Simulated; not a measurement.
# Al2N6Ti8, PBE: a self-consistent calculation at fixed positions

Program: an electronic-structure code (development build), plane waves with its own PAW datasets. The cell is a slab in vacuum. It was generated, and needn't be a real material.

## Input

Lengths are in Å, energies in eV and positions fractional. Keys for the starting density, mixing and convergence are left out.

```yaml
crystal:
  lattice:
    - [3.046711, 0.0, 0.0]
    - [-0.718276, 23.915359, 0.0]
    - [0.0, 0.0, 13.713038]
  atoms:
    - { symbol: Al, position: [0.785742, 0.247014, 0.157094] }
    - { symbol: Al, position: [0.789328, 0.75354, 0.024917] }
    - { symbol: "N", position: [0.246678, 0.996495, 0.094868] }
    - { symbol: "N", position: [0.230229, 0.498165, 0.093841] }
    - { symbol: Ti, position: [0.274185, 0.156314, 0.097293] }
    - { symbol: Ti, position: [0.221753, 0.650105, 0.095585] }
    - { symbol: Ti, position: [0.237221, 0.34327, 0.094639] }
    - { symbol: Ti, position: [0.223803, 0.845176, 0.099841] }
    - { symbol: Ti, position: [0.704281, 0.055857, 0.170502] }
    - { symbol: Ti, position: [0.777324, 0.545469, 0.027098] }
    - { symbol: Ti, position: [0.79332, 0.445929, 0.159544] }
    - { symbol: Ti, position: [0.734657, 0.946035, 0.021641] }
    - { symbol: "N", position: [0.7124, 0.105335, 0.037231] }
    - { symbol: "N", position: [0.703042, 0.601324, 0.147786] }
    - { symbol: "N", position: [0.754175, 0.391048, 0.033196] }
    - { symbol: "N", position: [0.762084, 0.893614, 0.157831] }
kpoints:
  mp_grid: { grid: [6, 1, 1], shift: [0.0, 0.0, 0.0] }
magnetization:
  spin_polarized: false
scf:
  occupations: { method: fermi_dirac }
  lower_state_search: "off"
hamiltonian:
  pseudopotentials: { kind: paw }
  xc: pbe
basis:
  ecutwfc: 420
```

## Result

- Free energy: -23371.3637 eV per cell, -1460.7102 eV per atom (its zero depends on the PAW datasets)
- Energy extrapolated to zero smearing: -23371.0576 eV per cell
- Valence electrons: 132
- k-points at the start of the run: 4
- Spin: not polarised

Electrons near each atom are the smooth valence density's integral over a sphere (radii in Å: Al 1.40, N 1.02, Ti 1.40). The spheres may overlap, only waves up to 11 Å⁻¹ are summed, and the values aren't ionic charges.

| Atom | Electrons |
|---|---|
| Al 1 | 1.94 |
| Al 2 | 1.84 |
| N 3 | 4.61 |
| N 4 | 4.77 |
| Ti 5 | 10.88 |
| Ti 6 | 10.87 |
| Ti 7 | 10.86 |
| Ti 8 | 10.90 |
| Ti 9 | 10.65 |
| Ti 10 | 10.91 |
| Ti 11 | 10.86 |
| Ti 12 | 10.70 |
| N 13 | 4.62 |
| N 14 | 4.69 |
| N 15 | 4.65 |
| N 16 | 4.63 |

Long-wave Fourier components of the smooth valence density, as its integral over the cell times exp(-iG·r), in electrons:

| h k l | d, Å | Re | Im |
|---|---|---|---|
| 0 1 0 | 23.915 | -0.40 | -1.21 |
| 0 0 1 | 13.713 | 101 | -68.7 |
| 0 2 0 | 11.958 | 28.6 | 1.03 |
| 0 1 1 | 11.896 | -5.16 | 0.96 |
| 0 1 -1 | 11.896 | 2.58 | 1.56 |
| 0 2 1 | 9.012 | 20.8 | -12.6 |
| 0 2 -1 | 9.012 | 21.3 | 15.0 |
| 0 3 0 | 7.972 | -2.41 | 0.78 |
| 0 3 1 | 6.892 | -6.84 | 6.04 |
| 0 3 -1 | 6.892 | 3.19 | 2.98 |
| 0 0 2 | 6.856 | 34.9 | -89.5 |
| 0 1 2 | 6.591 | -5.05 | 6.22 |
| 0 1 -2 | 6.591 | 0.76 | 3.45 |
| 0 4 0 | 5.979 | -23.7 | -0.74 |

This state isn't known to be the ground state.
